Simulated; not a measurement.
# F6RhCs2, a composed functional: a self-consistent calculation at fixed positions

Program: an electronic-structure code (development build), plane waves with its own PAW datasets. The cell is a known structure type with other elements put in, then strained and with its atoms displaced. It was generated, and needn't be a real material.

## Input

Lengths are in Å, energies in eV and positions fractional. Keys for the starting density, mixing and convergence are left out.

```yaml
crystal:
  lattice:
    - [-0.083395, 4.44712, 4.187672]
    - [4.418948, -0.145393, 4.24967]
    - [4.224685, 4.314855, 0.04887]
  atoms:
    - { symbol: F, position: [0.76243, 0.214465, 0.226181] }
    - { symbol: F, position: [0.210283, 0.797958, 0.207728] }
    - { symbol: F, position: [0.207933, 0.80055, 0.78592] }
    - { symbol: F, position: [0.821299, 0.177784, 0.834694] }
    - { symbol: F, position: [0.217248, 0.190826, 0.793531] }
    - { symbol: F, position: [0.792653, 0.791752, 0.230359] }
    - { symbol: Rh, position: [0.019486, 0.009311, 0.994193] }
    - { symbol: Cs, position: [0.251229, 0.241779, 0.254174] }
    - { symbol: Cs, position: [0.727296, 0.727523, 0.760657] }
kpoints:
  mp_grid: { grid: [4, 4, 4], shift: [0.0, 0.5, 0.5] }
magnetization:
  spin_polarized: false
scf:
  occupations: { method: gaussian, width: 0.141 }
  lower_state_search: "off"
hamiltonian:
  pseudopotentials: { kind: paw }
  xc: { exchange: { b88: 0.19, rpbe: 0.81 }, correlation: lyp }
basis:
  ecutwfc: 420
```

## Result

- Free energy: -22631.7263 eV per cell, -2514.6363 eV per atom (its zero depends on the PAW datasets)
- Energy extrapolated to zero smearing: -22631.6767 eV per cell
- Valence electrons: 77
- k-points at the start of the run: 32
- Spin: not polarised

Electrons near each atom are the smooth valence density's integral over a sphere (radii in Å: F 0.96, Rh 1.40, Cs 1.40). The spheres may overlap, only waves up to 11 Å⁻¹ are summed, and the values aren't ionic charges.

| Atom | Electrons |
|---|---|
| F 1 | 6.74 |
| F 2 | 6.82 |
| F 3 | 6.79 |
| F 4 | 7.04 |
| F 5 | 7.05 |
| F 6 | 6.78 |
| Rh 7 | 19.76 |
| Cs 8 | 6.72 |
| Cs 9 | 6.73 |

Long-wave Fourier components of the smooth valence density, as the integral over the cell of the density times exp(-iG·r), in electrons:

| h k l | d, Å | Re | Im |
|---|---|---|---|
| 0 1 0 | 5.153 | 25.7 | -0.28 |
| 1 0 0 | 5.053 | 22.5 | -2.01 |
| 1 1 1 | 4.939 | 27.5 | -2.78 |
| 0 0 1 | 4.861 | 23.7 | -0.67 |
| 1 0 1 | 4.447 | 18.9 | 0.11 |
| 0 1 1 | 4.356 | 16.4 | -0.81 |
| 1 1 0 | 4.193 | 17.2 | -3.85 |
| 1 -1 0 | 3.215 | 10.5 | -1.85 |
| 1 2 1 | 3.061 | 9.36 | -1.35 |
| 0 1 -1 | 3.054 | 10.5 | -3.08 |
| 2 1 1 | 3.048 | 9.96 | 2.31 |
| 1 1 2 | 3.018 | 9.83 | 0.46 |
| 1 0 -1 | 2.983 | 6.96 | -2.37 |
| 1 -1 1 | 2.717 | 6.09 | 2.37 |

This state isn't known to be the ground state.
